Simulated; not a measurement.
# Cs2PbCl6, revPBE: a self-consistent calculation at fixed positions

Program: an electronic-structure code (development build), plane waves with its own PAW datasets. The cell is a known structure type with other elements put in, at an estimated volume, with no exact symmetry. It was generated, and needn't be a real material.

## Input

Lengths are in Å, energies in eV and positions fractional. Keys for the starting density, mixing and convergence are left out.

```yaml
crystal:
  lattice:
    - [0.07425861, 5.31079591, 5.18441865]
    - [5.15617554, 0.11650777, 5.14216949]
    - [5.19318045, 5.30555167, 0.07950187]
  atoms:
    - { symbol: Cs, position: [0.245062, 0.255251, 0.252073] }
    - { symbol: Cs, position: [0.725115, 0.756012, 0.757493] }
    - { symbol: Pb, position: [0.000433, 0.981765, 0.011795] }
    - { symbol: Cl, position: [0.759687, 0.236898, 0.268378] }
    - { symbol: Cl, position: [0.248387, 0.733867, 0.245225] }
    - { symbol: Cl, position: [0.242416, 0.772854, 0.770677] }
    - { symbol: Cl, position: [0.770067, 0.241079, 0.74323] }
    - { symbol: Cl, position: [0.256092, 0.222813, 0.750171] }
    - { symbol: Cl, position: [0.739974, 0.734335, 0.275516] }
kpoints:
  mp_grid: { grid: [3, 3, 3], shift: [0.0, 0.5, 0.0] }
magnetization:
  spin_polarized: false
scf:
  occupations: { method: fermi_dirac }
  lower_state_search: "off"
hamiltonian:
  pseudopotentials: { kind: paw }
  xc: revpbe
basis:
  ecutwfc: 420
```

## Result

- Free energy: -29776.9443 eV per cell, -3308.5494 eV per atom (its zero depends on the PAW datasets)
- Energy extrapolated to zero smearing: -29776.9441 eV per cell
- Valence electrons: 74
- k-points at the start of the run: 14
- Spin: not polarised

Electrons near each atom are the smooth valence density's integral over a sphere (radii in Å: Cs 1.40, Pb 1.40, Cl 1.28). The spheres may overlap, only waves up to 11 Å⁻¹ are summed, and the values aren't ionic charges.

| Atom | Electrons |
|---|---|
| Cs 1 | 6.71 |
| Cs 2 | 6.71 |
| Pb 3 | 12.02 |
| Cl 4 | 6.17 |
| Cl 5 | 6.22 |
| Cl 6 | 6.30 |
| Cl 7 | 6.19 |
| Cl 8 | 6.22 |
| Cl 9 | 6.19 |

Long-wave Fourier components of the smooth valence density, as the integral over the cell of the density times exp(-iG·r), in electrons:

| h k l | d, Å | Re | Im |
|---|---|---|---|
| 1 1 1 | 6.072 | 14.6 | 0.38 |
| 1 0 0 | 5.958 | 11.5 | -0.15 |
| 0 0 1 | 5.949 | 10.7 | -0.79 |
| 0 1 0 | 5.895 | 12.8 | 1.23 |
| 1 0 1 | 5.248 | 9.95 | -3.59 |
| 0 1 1 | 5.137 | 10.2 | 4.79 |
| 1 1 0 | 5.122 | 10.0 | -1.31 |
| 1 1 2 | 3.711 | 8.66 | 1.21 |
| 2 1 1 | 3.709 | 8.17 | -0.84 |
| 1 2 1 | 3.640 | 8.46 | 2.35 |
| 1 -1 0 | 3.632 | 8.11 | -0.02 |
| 0 1 -1 | 3.624 | 8.00 | 0.14 |
| 1 0 -1 | 3.615 | 8.04 | -1.02 |
| 2 1 2 | 3.193 | 6.97 | -0.48 |

This state isn't known to be the ground state.
